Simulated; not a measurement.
# Zn2SiCuS4, PBE: a self-consistent calculation at fixed positions

Program: an electronic-structure code (development build), plane waves with its own PAW datasets. The cell is a known structure type with other elements put in, at an estimated volume. It was generated, and needn't be a real material.

## Input

Lengths are in Å, energies in eV and positions fractional. Keys for the starting density, mixing and convergence are left out.

```yaml
crystal:
  lattice:
    - [0.0, 5.380007, 0.0]
    - [5.380007, 0.0, 0.0]
    - [2.690004, 2.690004, -5.310833]
  atoms:
    - { symbol: Zn, position: [0.75, 0.25, 0.5] }
    - { symbol: Zn, position: [0.25, 0.75, 0.5] }
    - { symbol: Si, position: [0.0, 0.0, 0.0] }
    - { symbol: Cu, position: [0.5, 0.5, 0.0] }
    - { symbol: S, position: [0.62745, 0.62745, 0.25288] }
    - { symbol: S, position: [0.37255, 0.88033, 0.74712] }
    - { symbol: S, position: [0.11967, 0.11967, 0.25288] }
    - { symbol: S, position: [0.88033, 0.37255, 0.74712] }
kpoints:
  mp_grid: { grid: [4, 4, 4], shift: [0.0, 0.0, 0.0] }
magnetization:
  spin_polarized: false
scf:
  occupations: { method: fermi_dirac }
  lower_state_search: "off"
hamiltonian:
  pseudopotentials: { kind: paw }
  xc: pbe
basis:
  ecutwfc: 420
```

## Result

- Free energy: -17510.8224 eV per cell, -2188.8528 eV per atom (its zero depends on the PAW datasets)
- Energy extrapolated to zero smearing: -17510.7672 eV per cell
- Valence electrons: 71
- k-points at the start of the run: 13
- Spin: not polarised

Electrons near each atom are the smooth valence density's integral over a sphere (radii in Å: Zn 1.40, Si 1.40, Cu 1.40, S 1.32). The spheres may overlap, only waves up to 11 Å⁻¹ are summed, and the values aren't ionic charges.

| Atom | Electrons |
|---|---|
| Zn 1 | 11.54 |
| Zn 2 | 11.54 |
| Si 3 | 3.43 |
| Cu 4 | 18.66 |
| S 5 | 5.47 |
| S 6 | 5.47 |
| S 7 | 5.47 |
| S 8 | 5.47 |

Long-wave Fourier components of the smooth valence density, as its integral over the cell times exp(-iG·r), in electrons:

| h k l | d, Å | Re | Im |
|---|---|---|---|
| 0 0 1 | 5.311 | -1.41 | 0.00 |
| 0 1 1 | 4.800 | -14.3 | 0.00 |
| 1 0 1 | 4.800 | -14.3 | 0.00 |
| 0 1 0 | 4.800 | -14.3 | 0.00 |
| 1 0 0 | 4.800 | -14.3 | 0.00 |
| 1 1 1 | 3.804 | -1.11 | 0.00 |
| 1 -1 0 | 3.804 | -1.11 | 0.00 |
| 1 1 0 | 3.093 | 32.9 | -11.1 |
| 1 1 2 | 3.093 | 32.9 | 11.1 |
| 1 -1 1 | 3.093 | 32.9 | -11.1 |
| 1 -1 -1 | 3.093 | 32.9 | 11.1 |
| 0 1 2 | 2.958 | -13.8 | 0.00 |
| 1 0 2 | 2.958 | -13.8 | 0.00 |
| 0 1 -1 | 2.958 | -13.8 | 0.00 |

This state isn't known to be the ground state.
